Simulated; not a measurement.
# Am2Br2O2, a composed functional: a self-consistent calculation at fixed positions

Program: an electronic-structure code (development build), plane waves with its own PAW datasets. The cell matches entry 1530991 of the Crystallography Open Database, at 1.046 times its volume per atom.

## Input

Lengths are in Å, energies in eV and positions fractional. Keys for the starting density, mixing and convergence are left out.

```yaml
crystal:
  lattice:
    - [4.042583, 0.0, 0.0]
    - [0.0, 4.042583, 0.0]
    - [0.0, 0.0, 7.760297]
  atoms:
    - { symbol: Am, position: [0.0, 0.5, 0.1789], spin: 6.0 }
    - { symbol: Am, position: [0.5, 0.0, 0.8211], spin: -6.0 }
    - { symbol: Br, position: [0.0, 0.5, 0.6183], spin: 0.0 }
    - { symbol: Br, position: [0.5, 0.0, 0.3817], spin: 0.0 }
    - { symbol: O, position: [0.0, 0.0, 0.0], spin: 0.0 }
    - { symbol: O, position: [0.5, 0.5, 0.0], spin: 0.0 }
kpoints:
  mp_grid: { grid: [5, 5, 3], shift: [0, 0, 0] }
magnetization:
  spin_polarized: true
scf:
  occupations: { method: fermi_dirac, width: 0.0344 }
hamiltonian:
  pseudopotentials: { kind: paw }
  xc:
    exchange: pbe
    correlation: pbe
    exx: { coeff: 0.446, omega: 0.322 }
basis:
  ecutwfc: 420
```

## Result

- Free energy: -37941.4145 eV per cell, -6323.5691 eV per atom (its zero depends on the PAW datasets)
- Energy extrapolated to zero smearing: -37941.4145 eV per cell
- Valence electrons: 60
- k-points at the start of the run: 12
- Spin: collinear
- Total spin moment of the cell: about 0.0 μB

Electrons near each atom are the smooth valence density's integral over a sphere (radii in Å: Am 1.40, Br 1.40, O 0.95). The spheres may overlap, only waves up to 11 Å⁻¹ are summed, and the values aren't ionic charges. The spin moments are the program's own, from other spheres that don't overlap.

| Atom | Electrons | Spin moment, μB |
|---|---|---|
| Am 1 | 14.11 | 5.59 |
| Am 2 | 14.11 | -5.59 |
| Br 3 | 6.16 | 0.01 |
| Br 4 | 6.16 | -0.01 |
| O 5 | 5.71 | 0.00 |
| O 6 | 5.71 | 0.00 |

Long-wave Fourier components of the smooth valence density, as the integral over the cell of the density times exp(-iG·r), in electrons:

| h k l | d, Å | Re | Im |
|---|---|---|---|
| 0 0 1 | 7.760 | 15.6 | 0.00 |
| 0 0 2 | 3.880 | -2.31 | 0.00 |
| 0 1 1 | 3.585 | 0.00 | 13.1 |
| 0 1 -1 | 3.585 | 0.00 | -13.1 |
| 1 0 1 | 3.585 | 0.00 | -13.1 |
| 1 0 -1 | 3.585 | 0.00 | 13.1 |
| 1 1 0 | 2.858 | -12.7 | 0.00 |
| 1 -1 0 | 2.858 | -12.7 | 0.00 |
| 0 1 2 | 2.799 | 0.00 | 17.4 |
| 0 1 -2 | 2.799 | 0.00 | -17.4 |
| 1 0 2 | 2.799 | 0.00 | -17.4 |
| 1 0 -2 | 2.799 | 0.00 | 17.4 |
| 1 1 1 | 2.682 | 5.32 | 0.00 |
| 1 1 -1 | 2.682 | 5.32 | 0.00 |

This state isn't known to be the ground state. An open f shell has many self-consistent states, and a run often ends in a higher one.
